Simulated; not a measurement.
# Sc6RhTe2, a composed functional: a self-consistent calculation at fixed positions

Program: an electronic-structure code (development build), plane waves with its own PAW datasets. The cell is disordered. It was generated, and needn't be a real material.

## Input

Lengths are in Å, energies in eV and positions fractional. Keys for the starting density, mixing and convergence are left out.

```yaml
crystal:
  lattice:
    - [5.707098, -0.008213, -0.330548]
    - [0.635796, 5.74952, 0.003504]
    - [0.231007, -1.021338, 6.868688]
  atoms:
    - { symbol: Sc, position: [0.410526, 0.438542, 0.298359] }
    - { symbol: Sc, position: [0.512158, 0.906265, 0.207064] }
    - { symbol: Sc, position: [0.502017, 0.528661, 0.732173] }
    - { symbol: Sc, position: [0.922213, 0.506835, 0.475106] }
    - { symbol: Sc, position: [0.647439, 0.00045, 0.629455] }
    - { symbol: Sc, position: [0.970988, 0.613517, 0.061289] }
    - { symbol: Rh, position: [0.101899, 0.859797, 0.756891] }
    - { symbol: Te, position: [0.824979, 0.151636, 0.018953] }
    - { symbol: Te, position: [0.329071, 0.195583, 0.931384] }
kpoints:
  mp_grid: { grid: [3, 3, 3], shift: [0.5, 0.0, 0.0] }
magnetization:
  spin_polarized: false
scf:
  occupations: { method: fermi_dirac, width: 0.0198 }
  lower_state_search: "off"
hamiltonian:
  pseudopotentials: { kind: paw }
  xc: { exchange: r2scan, correlation: pbesol }
basis:
  ecutwfc: 500
```

## Result

- Free energy: -33295.7369 eV per cell, -3699.5263 eV per atom (its zero depends on the PAW datasets)
- Energy extrapolated to zero smearing: -33295.7346 eV per cell
- Valence electrons: 115
- k-points at the start of the run: 14
- Spin: not polarised

Electrons near each atom are the smooth valence density's integral over a sphere (radii in Å: Sc 1.40, Rh 1.40, Te 1.40). The spheres may overlap, only waves up to 11 Å⁻¹ are summed, and the values aren't ionic charges.

| Atom | Electrons |
|---|---|
| Sc 1 | 9.53 |
| Sc 2 | 9.51 |
| Sc 3 | 9.49 |
| Sc 4 | 9.40 |
| Sc 5 | 9.50 |
| Sc 6 | 9.47 |
| Rh 7 | 16.29 |
| Te 8 | 14.32 |
| Te 9 | 14.46 |

Long-wave Fourier components of the smooth valence density, as its integral over the cell times exp(-iG·r), in electrons:

| h k l | d, Å | Re | Im |
|---|---|---|---|
| 0 0 1 | 6.878 | 19.0 | 12.7 |
| 0 1 0 | 5.694 | 4.97 | -2.45 |
| 1 0 0 | 5.683 | -2.78 | 0.41 |
| 0 1 -1 | 4.723 | 18.1 | -25.8 |
| 1 0 -1 | 4.399 | -1.45 | -11.2 |
| 1 0 1 | 4.363 | 11.9 | 1.72 |
| 1 1 0 | 4.254 | -0.29 | 15.0 |
| 0 1 1 | 4.112 | 7.52 | -1.35 |
| 1 -1 0 | 3.825 | -3.75 | -7.77 |
| 1 1 -1 | 3.812 | 4.63 | -12.8 |
| 1 -1 1 | 3.476 | 16.0 | 6.29 |
| 1 1 1 | 3.450 | -2.00 | 18.2 |
| 0 0 2 | 3.439 | -2.13 | -4.41 |
| 1 -1 -1 | 3.224 | -11.4 | -11.3 |

This state isn't known to be the ground state.
